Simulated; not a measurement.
# SrBi2O6, r2SCAN: a self-consistent calculation at fixed positions

Program: an electronic-structure code (development build), plane waves with its own PAW datasets. The cell is strained, with displaced atoms. It was generated, and needn't be a real material.

## Input

Lengths are in Å, energies in eV and positions fractional. Keys for the starting density, mixing and convergence are left out.

```yaml
crystal:
  lattice:
    - [2.752211, 4.718452, 0.000643]
    - [-2.895324, 4.801078, -0.084293]
    - [0.081861, -0.046547, 5.099874]
  atoms:
    - { symbol: Sr, position: [0.990083, 0.976276, 0.946052] }
    - { symbol: Bi, position: [0.331749, 0.339089, 0.507232] }
    - { symbol: Bi, position: [0.642964, 0.65711, 0.490473] }
    - { symbol: O, position: [0.643581, 0.345617, 0.24778] }
    - { symbol: O, position: [0.006022, 0.636884, 0.306824] }
    - { symbol: O, position: [0.344051, 0.99026, 0.300627] }
    - { symbol: O, position: [0.011706, 0.357926, 0.721296] }
    - { symbol: O, position: [0.399888, 0.633358, 0.66487] }
    - { symbol: O, position: [0.661955, 0.967871, 0.739572] }
kpoints:
  mp_grid: { grid: [4, 4, 4], shift: [0.0, 0.5, 0.0] }
magnetization:
  spin_polarized: false
scf:
  occupations: { method: fermi_dirac }
  lower_state_search: "off"
hamiltonian:
  pseudopotentials: { kind: paw }
  xc: r2scan
basis:
  ecutwfc: 500
```

## Result

- Free energy: -31782.1489 eV per cell, -3531.3499 eV per atom (its zero depends on the PAW datasets)
- Energy extrapolated to zero smearing: -31782.1488 eV per cell
- Valence electrons: 76
- k-points at the start of the run: 32
- Spin: not polarised

Electrons near each atom are the smooth valence density's integral over a sphere (radii in Å: Sr 1.40, Bi 1.40, O 0.95). The spheres may overlap, only waves up to 11 Å⁻¹ are summed, and the values aren't ionic charges.

| Atom | Electrons |
|---|---|
| Sr 1 | 8.19 |
| Bi 2 | 13.15 |
| Bi 3 | 13.92 |
| O 4 | 5.66 |
| O 5 | 5.68 |
| O 6 | 5.68 |
| O 7 | 5.69 |
| O 8 | 6.15 |
| O 9 | 5.69 |

Long-wave Fourier components of the smooth valence density, as its integral over the cell times exp(-iG·r), in electrons:

| h k l | d, Å | Re | Im |
|---|---|---|---|
| 0 0 1 | 5.098 | -23.6 | 1.92 |
| 0 1 0 | 4.918 | -7.86 | 1.74 |
| 1 0 0 | 4.793 | -8.03 | 0.08 |
| 1 1 0 | 4.758 | -4.78 | -0.56 |
| 0 1 -1 | 3.604 | 16.7 | -3.85 |
| 1 0 1 | 3.522 | 14.6 | 5.61 |
| 1 1 -1 | 3.508 | 12.8 | 3.11 |
| 0 1 1 | 3.478 | 16.0 | 0.17 |
| 1 0 -1 | 3.462 | 16.2 | 1.91 |
| 1 1 1 | 3.449 | 11.6 | 2.08 |
| 1 -1 0 | 2.822 | 8.48 | 1.79 |
| 1 2 0 | 2.800 | 6.92 | 1.74 |
| 2 1 0 | 2.731 | 2.21 | 5.02 |
| 0 0 2 | 2.549 | -3.74 | 1.95 |

This state isn't known to be the ground state.
